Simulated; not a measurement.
# CoS4I2, PBE: a self-consistent calculation at fixed positions

Program: an electronic-structure code (development build), plane waves with its own PAW datasets. The cell is a known structure type with other elements put in, then strained and with its atoms displaced. It was generated, and needn't be a real material.

## Input

Lengths are in Å, energies in eV and positions fractional. Keys for the starting density, mixing and convergence are left out.

```yaml
crystal:
  lattice:
    - [-0.022575, 3.692853, -0.005693]
    - [4.027075, -1.880847, 5.8038]
    - [3.175151, -0.010671, -5.855753]
  atoms:
    - { symbol: Co, position: [0.052213, 0.049442, 0.025214] }
    - { symbol: S, position: [0.406993, 0.729702, 0.002116] }
    - { symbol: S, position: [0.631485, 0.258308, 0.984961] }
    - { symbol: S, position: [0.07842, 0.17914, 0.415558] }
    - { symbol: S, position: [0.896011, 0.784694, 0.540161] }
    - { symbol: I, position: [0.262486, 0.496863, 0.314198] }
    - { symbol: I, position: [0.706501, 0.458496, 0.707681] }
kpoints:
  mp_grid: { grid: [5, 3, 3], shift: [0.0, 0.5, 0.5] }
magnetization:
  spin_polarized: false
scf:
  occupations: { method: fermi_dirac }
  lower_state_search: "off"
hamiltonian:
  pseudopotentials: { kind: paw }
  xc: pbe
basis:
  ecutwfc: 420
```

## Result

- Free energy: -23754.2579 eV per cell, -3393.4654 eV per atom (its zero depends on the PAW datasets)
- Energy extrapolated to zero smearing: -23754.1574 eV per cell
- Valence electrons: 75
- k-points at the start of the run: 23
- Spin: not polarised

Electrons near each atom are the smooth valence density's integral over a sphere (radii in Å: Co 1.39, S 1.32, I 1.40). The spheres may overlap, only waves up to 11 Å⁻¹ are summed, and the values aren't ionic charges.

| Atom | Electrons |
|---|---|
| Co 1 | 16.32 |
| S 2 | 5.08 |
| S 3 | 5.22 |
| S 4 | 5.20 |
| S 5 | 5.11 |
| I 6 | 15.01 |
| I 7 | 15.00 |

Long-wave Fourier components of the smooth valence density, as its integral over the cell times exp(-iG·r), in electrons:

| h k l | d, Å | Re | Im |
|---|---|---|---|
| 0 1 0 | 6.295 | -11.6 | -8.47 |
| 0 0 1 | 5.944 | 6.68 | -2.64 |
| 0 1 -1 | 5.831 | 20.4 | -1.08 |
| 0 1 1 | 3.588 | 17.6 | -6.61 |
| 1 -1 0 | 3.555 | 16.2 | 0.12 |
| 1 0 0 | 3.532 | 9.33 | -3.66 |
| 0 2 -1 | 3.514 | 9.94 | -6.48 |
| 0 1 -2 | 3.330 | 27.2 | 5.54 |
| 1 0 -1 | 3.233 | 26.0 | 2.13 |
| 1 -1 1 | 3.225 | 26.4 | -4.38 |
| 0 2 0 | 3.147 | 20.1 | -3.34 |
| 0 0 2 | 2.972 | 4.86 | -0.48 |
| 0 2 -2 | 2.916 | -13.8 | -10.6 |
| 1 -1 -1 | 2.902 | -14.0 | 2.80 |

This state isn't known to be the ground state.
